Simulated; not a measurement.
# KAg2Ge2, PBE: a self-consistent calculation at fixed positions

Program: an electronic-structure code (development build), plane waves with its own PAW datasets. The cell is a known structure type with other elements put in, at an estimated volume. It was generated, and needn't be a real material.

## Input

Lengths are in Å, energies in eV and positions fractional. Keys for the starting density, mixing and convergence are left out.

```yaml
crystal:
  lattice:
    - [0.0, 4.605637, 0.0]
    - [4.605637, 0.0, 0.0]
    - [2.302818, 2.302818, -5.433886]
  atoms:
    - { symbol: K, position: [0.0, 0.0, 0.0] }
    - { symbol: Ag, position: [0.75, 0.25, 0.5] }
    - { symbol: Ag, position: [0.25, 0.75, 0.5] }
    - { symbol: Ge, position: [0.376, 0.376, 0.248] }
    - { symbol: Ge, position: [0.624, 0.624, 0.752] }
kpoints:
  mp_grid: { grid: [4, 4, 4], shift: [0.0, 0.0, 0.5] }
magnetization:
  spin_polarized: false
scf:
  occupations: { method: fermi_dirac }
  lower_state_search: "off"
hamiltonian:
  pseudopotentials: { kind: paw }
  xc: pbe
basis:
  ecutwfc: 420
```

## Result

- Free energy: -25308.8586 eV per cell, -5061.7717 eV per atom (its zero depends on the PAW datasets)
- Energy extrapolated to zero smearing: -25308.8014 eV per cell
- Valence electrons: 75
- k-points at the start of the run: 11
- Spin: not polarised

Electrons near each atom are the smooth valence density's integral over a sphere (radii in Å: K 1.40, Ag 1.40, Ge 1.40). The spheres may overlap, only waves up to 11 Å⁻¹ are summed, and the values aren't ionic charges.

| Atom | Electrons |
|---|---|
| K 1 | 7.86 |
| Ag 2 | 18.11 |
| Ag 3 | 18.11 |
| Ge 4 | 12.80 |
| Ge 5 | 12.80 |

Long-wave Fourier components of the smooth valence density, as its integral over the cell times exp(-iG·r), in electrons:

| h k l | d, Å | Re | Im |
|---|---|---|---|
| 0 0 1 | 5.434 | -25.6 | 0.00 |
| 0 1 0 | 4.241 | -9.70 | 0.00 |
| 0 1 1 | 4.241 | -9.70 | 0.00 |
| 1 0 0 | 4.241 | -9.70 | 0.00 |
| 1 0 1 | 4.241 | -9.70 | 0.00 |
| 1 -1 0 | 3.257 | -1.14 | 0.00 |
| 1 1 1 | 3.257 | -1.14 | 0.00 |
| 0 1 2 | 2.847 | 17.7 | 0.00 |
| 0 1 -1 | 2.847 | 17.7 | 0.00 |
| 1 0 2 | 2.847 | 17.7 | 0.00 |
| 1 0 -1 | 2.847 | 17.7 | 0.00 |
| 1 1 2 | 2.793 | 28.8 | 0.00 |
| 1 -1 1 | 2.793 | 28.8 | 0.00 |
| 1 -1 -1 | 2.793 | 28.8 | 0.00 |

This state isn't known to be the ground state.
